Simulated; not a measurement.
# Na2FeSe6, r2SCAN: a self-consistent calculation at fixed positions

Program: an electronic-structure code (development build), plane waves with its own PAW datasets. The cell is a crystal's, with a point defect. It was generated, and needn't be a real material.

## Input

Lengths are in Å, energies in eV and positions fractional. Keys for the starting density, mixing and convergence are left out.

```yaml
crystal:
  lattice:
    - [3.70369, 0.029007, 0.007777]
    - [1.804658, -6.012655, -0.047316]
    - [-0.018486, -0.074822, -9.042555]
  atoms:
    - { symbol: Na, position: [0.679634, 0.499008, 0.748266] }
    - { symbol: Na, position: [0.317973, 0.475972, 0.236616] }
    - { symbol: Fe, position: [0.065243, 0.002909, 0.014053] }
    - { symbol: Se, position: [0.063667, 0.843288, 0.757462] }
    - { symbol: Se, position: [0.910357, 0.186695, 0.244638] }
    - { symbol: Se, position: [0.670067, 0.690259, 0.056536] }
    - { symbol: Se, position: [0.381472, 0.250017, 0.559722] }
    - { symbol: Se, position: [0.385032, 0.276052, 0.967806] }
    - { symbol: Se, position: [0.596417, 0.746338, 0.462048] }
kpoints:
  mp_grid: { grid: [5, 3, 2], shift: [0.0, 0.0, 0.5] }
magnetization:
  spin_polarized: false
scf:
  occupations: { method: fermi_dirac, width: 0.0292 }
  lower_state_search: "off"
hamiltonian:
  pseudopotentials: { kind: paw }
  xc: r2scan
total_charge: 2
basis:
  ecutwfc: 500
```

## Result

- Free energy: -40343.8581 eV per cell, -4482.6509 eV per atom (its zero depends on the PAW datasets)
- Energy extrapolated to zero smearing: -40343.8472 eV per cell
- Valence electrons: 128
- k-points at the start of the run: 15
- Spin: not polarised

Electrons near each atom are the smooth valence density's integral over a sphere (radii in Å: Na 1.40, Fe 1.40, Se 1.40). The spheres may overlap, only waves up to 11 Å⁻¹ are summed, and the values aren't ionic charges.

| Atom | Electrons |
|---|---|
| Na 1 | 8.34 |
| Na 2 | 8.52 |
| Fe 3 | 15.43 |
| Se 4 | 14.55 |
| Se 5 | 14.68 |
| Se 6 | 14.68 |
| Se 7 | 14.41 |
| Se 8 | 14.77 |
| Se 9 | 14.39 |

Long-wave Fourier components of the smooth valence density, as its integral over the cell times exp(-iG·r), in electrons:

| h k l | d, Å | Re | Im |
|---|---|---|---|
| 0 0 1 | 9.041 | 17.3 | -1.59 |
| 0 1 0 | 6.026 | 3.94 | -3.60 |
| 0 1 1 | 5.053 | -2.45 | 0.20 |
| 0 1 -1 | 4.976 | 17.0 | -4.33 |
| 0 0 2 | 4.521 | 15.3 | -9.85 |
| 0 1 2 | 3.646 | 6.06 | 2.91 |
| 0 1 -2 | 3.588 | 13.3 | -0.03 |
| 1 0 0 | 3.556 | -6.76 | -1.97 |
| 1 1 0 | 3.525 | 7.45 | -5.19 |
| 1 0 -1 | 3.319 | 7.81 | -1.62 |
| 1 0 1 | 3.299 | 21.8 | -3.38 |
| 1 1 1 | 3.285 | 1.39 | -1.28 |
| 1 1 -1 | 3.283 | 22.8 | -1.89 |
| 0 0 3 | 3.014 | 8.21 | -3.71 |

This state isn't known to be the ground state.
